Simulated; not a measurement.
# Na2Fe2F6, PBE: a self-consistent calculation at fixed positions

Program: an electronic-structure code (development build), plane waves with its own PAW datasets. The cell is a slab in vacuum. It was generated, and needn't be a real material.

## Input

Lengths are in Å, energies in eV and positions fractional. Keys for the starting density, mixing and convergence are left out.

```yaml
crystal:
  lattice:
    - [5.246085, 0.0, 0.0]
    - [-0.00463, 7.314362, 0.0]
    - [0.0, 0.0, 14.811467]
  atoms:
    - { symbol: Na, position: [0.529443, 0.763684, 0.059029] }
    - { symbol: Na, position: [0.637624, 0.259302, 0.144585] }
    - { symbol: Fe, position: [0.084807, 0.014191, 0.096216] }
    - { symbol: Fe, position: [0.07545, 0.498549, 0.102254] }
    - { symbol: F, position: [0.955217, 0.757784, 0.119734] }
    - { symbol: F, position: [0.248671, 0.276843, 0.091578] }
    - { symbol: F, position: [0.761445, 0.064822, 0.032898] }
    - { symbol: F, position: [0.403078, 0.542681, 0.179793] }
    - { symbol: F, position: [0.413372, 0.950209, 0.186509] }
    - { symbol: F, position: [0.790201, 0.432828, 0.017418] }
kpoints:
  mp_grid: { grid: [4, 3, 1], shift: [0.5, 0.5, 0.0] }
magnetization:
  spin_polarized: false
scf:
  occupations: { method: fermi_dirac }
  lower_state_search: "off"
hamiltonian:
  pseudopotentials: { kind: paw }
  xc: pbe
basis:
  ecutwfc: 420
```

## Result

- Free energy: -16782.2889 eV per cell, -1678.2289 eV per atom (its zero depends on the PAW datasets)
- Energy extrapolated to zero smearing: -16781.9214 eV per cell
- Valence electrons: 92
- k-points at the start of the run: 6
- Spin: not polarised

Electrons near each atom are the smooth valence density's integral over a sphere (radii in Å: Na 1.40, Fe 1.40, F 0.96). The spheres may overlap, only waves up to 11 Å⁻¹ are summed, and the values aren't ionic charges.

| Atom | Electrons |
|---|---|
| Na 1 | 8.19 |
| Na 2 | 8.32 |
| Fe 3 | 15.24 |
| Fe 4 | 15.57 |
| F 5 | 6.66 |
| F 6 | 6.69 |
| F 7 | 6.65 |
| F 8 | 6.62 |
| F 9 | 6.60 |
| F 10 | 6.62 |

Long-wave Fourier components of the smooth valence density, as its integral over the cell times exp(-iG·r), in electrons:

| h k l | d, Å | Re | Im |
|---|---|---|---|
| 0 0 1 | 14.812 | 69.3 | -51.9 |
| 0 0 2 | 7.406 | 20.4 | -69.0 |
| 0 1 0 | 7.314 | -0.68 | -2.96 |
| 0 1 1 | 6.558 | -0.83 | -2.91 |
| 0 1 -1 | 6.558 | -0.04 | -3.53 |
| 1 0 0 | 5.246 | 8.87 | -4.94 |
| 0 1 2 | 5.204 | -1.26 | -2.48 |
| 0 1 -2 | 5.204 | 2.15 | -3.12 |
| 1 0 1 | 4.945 | 2.08 | -1.74 |
| 1 0 -1 | 4.945 | 20.9 | 1.66 |
| 0 0 3 | 4.937 | -17.7 | -49.4 |
| 1 0 2 | 4.281 | 1.82 | -1.07 |
| 1 0 -2 | 4.281 | 23.4 | 20.3 |
| 1 -1 0 | 4.264 | -4.38 | 2.32 |

This state isn't known to be the ground state.
